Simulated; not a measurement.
# N4H8MnCl2, a composed functional +U: a self-consistent calculation at fixed positions

Program: an electronic-structure code (development build), plane waves with its own PAW datasets. The cell is strained, with displaced atoms. It was generated, and needn't be a real material.

## Input

Lengths are in Å, energies in eV and positions fractional. Keys for the starting density, mixing and convergence are left out.

```yaml
crystal:
  lattice:
    - [4.329801, 3.925729, 0.213022]
    - [4.598728, -4.23058, -0.019168]
    - [1.039067, -0.158325, -4.183443]
  atoms:
    - { symbol: "N", position: [0.253685, 0.845468, 0.607632] }
    - { symbol: "N", position: [0.153207, 0.754649, 0.386775] }
    - { symbol: "N", position: [0.747928, 0.154545, 0.378838] }
    - { symbol: "N", position: [0.851716, 0.251381, 0.601109] }
    - { symbol: H, position: [0.327419, 0.994475, 0.471533] }
    - { symbol: H, position: [0.00688, 0.672443, 0.515384] }
    - { symbol: H, position: [0.674583, 0.015956, 0.51502] }
    - { symbol: H, position: [0.983487, 0.322676, 0.476849] }
    - { symbol: Mn, position: [0.004572, 0.010098, 0.008378] }
    - { symbol: Cl, position: [0.295351, 0.277996, 0.011615] }
    - { symbol: Cl, position: [0.715244, 0.714901, 0.006006] }
    - { symbol: H, position: [0.365984, 0.721969, 0.709587] }
    - { symbol: H, position: [0.258312, 0.619507, 0.300071] }
    - { symbol: H, position: [0.626114, 0.273872, 0.296925] }
    - { symbol: H, position: [0.725965, 0.364445, 0.718693] }
kpoints:
  mp_grid: { grid: [3, 3, 4], shift: [0.5, 0.5, 0.5] }
magnetization:
  spin_polarized: false
scf:
  occupations: { method: gaussian, width: 0.0159 }
  lower_state_search: "off"
hamiltonian:
  pseudopotentials: { kind: paw }
  xc: { exchange: { pbe: 0.45, slater: 0.55 }, correlation: vwn5 }
  hubbard:
    projectors: all-electron-ortho-atomic
    sites: [{ species: Mn, l: d, u: 4.96, j: 0.88 }]
basis:
  ecutwfc: 420
```

## Result

- Free energy: -7669.4506 eV per cell, -511.2967 eV per atom (its zero depends on the PAW datasets)
- Energy extrapolated to zero smearing: -7669.4485 eV per cell
- Valence electrons: 57
- k-points at the start of the run: 18
- Spin: not polarised

Electrons near each atom are the smooth valence density's integral over a sphere (radii in Å: N 1.02, H 0.66, Mn 1.40, Cl 1.28). The spheres may overlap, only waves up to 11 Å⁻¹ are summed, and the values aren't ionic charges.

| Atom | Electrons |
|---|---|
| N 1 | 5.45 |
| N 2 | 5.42 |
| N 3 | 5.45 |
| N 4 | 5.44 |
| H 5 | 0.83 |
| H 6 | 0.86 |
| H 7 | 0.92 |
| H 8 | 1.05 |
| Mn 9 | 14.06 |
| Cl 10 | 6.20 |
| Cl 11 | 6.18 |
| H 12 | 0.93 |
| H 13 | 0.82 |
| H 14 | 0.95 |
| H 15 | 0.78 |

Eigenvalues of the Hubbard occupation matrices (for one spin):

- Mn 9 3d: 0.13 0.16 0.53 0.99 0.99

Long-wave Fourier components of the smooth valence density, as its integral over the cell times exp(-iG·r), in electrons:

| h k l | d, Å | Re | Im |
|---|---|---|---|
| 0 1 0 | 6.102 | 15.8 | -0.99 |
| 1 0 0 | 5.794 | 15.1 | -0.32 |
| 1 1 0 | 4.352 | 17.6 | -1.18 |
| 0 0 1 | 4.199 | 6.28 | -1.76 |
| 1 -1 0 | 4.066 | 5.29 | -0.14 |
| 0 1 1 | 3.829 | 6.05 | -1.49 |
| 1 0 1 | 3.579 | 6.03 | -0.73 |
| 1 1 1 | 3.415 | 1.56 | -1.12 |
| 1 0 -1 | 3.246 | 4.79 | 0.43 |
| 0 1 -1 | 3.180 | 5.80 | 0.05 |
| 0 2 0 | 3.051 | -6.29 | -1.52 |
| 1 -1 -1 | 3.011 | 27.4 | 0.56 |
| 2 0 0 | 2.897 | -4.95 | -0.09 |
| 1 -1 1 | 2.838 | 25.7 | -0.58 |

This state isn't known to be the ground state.
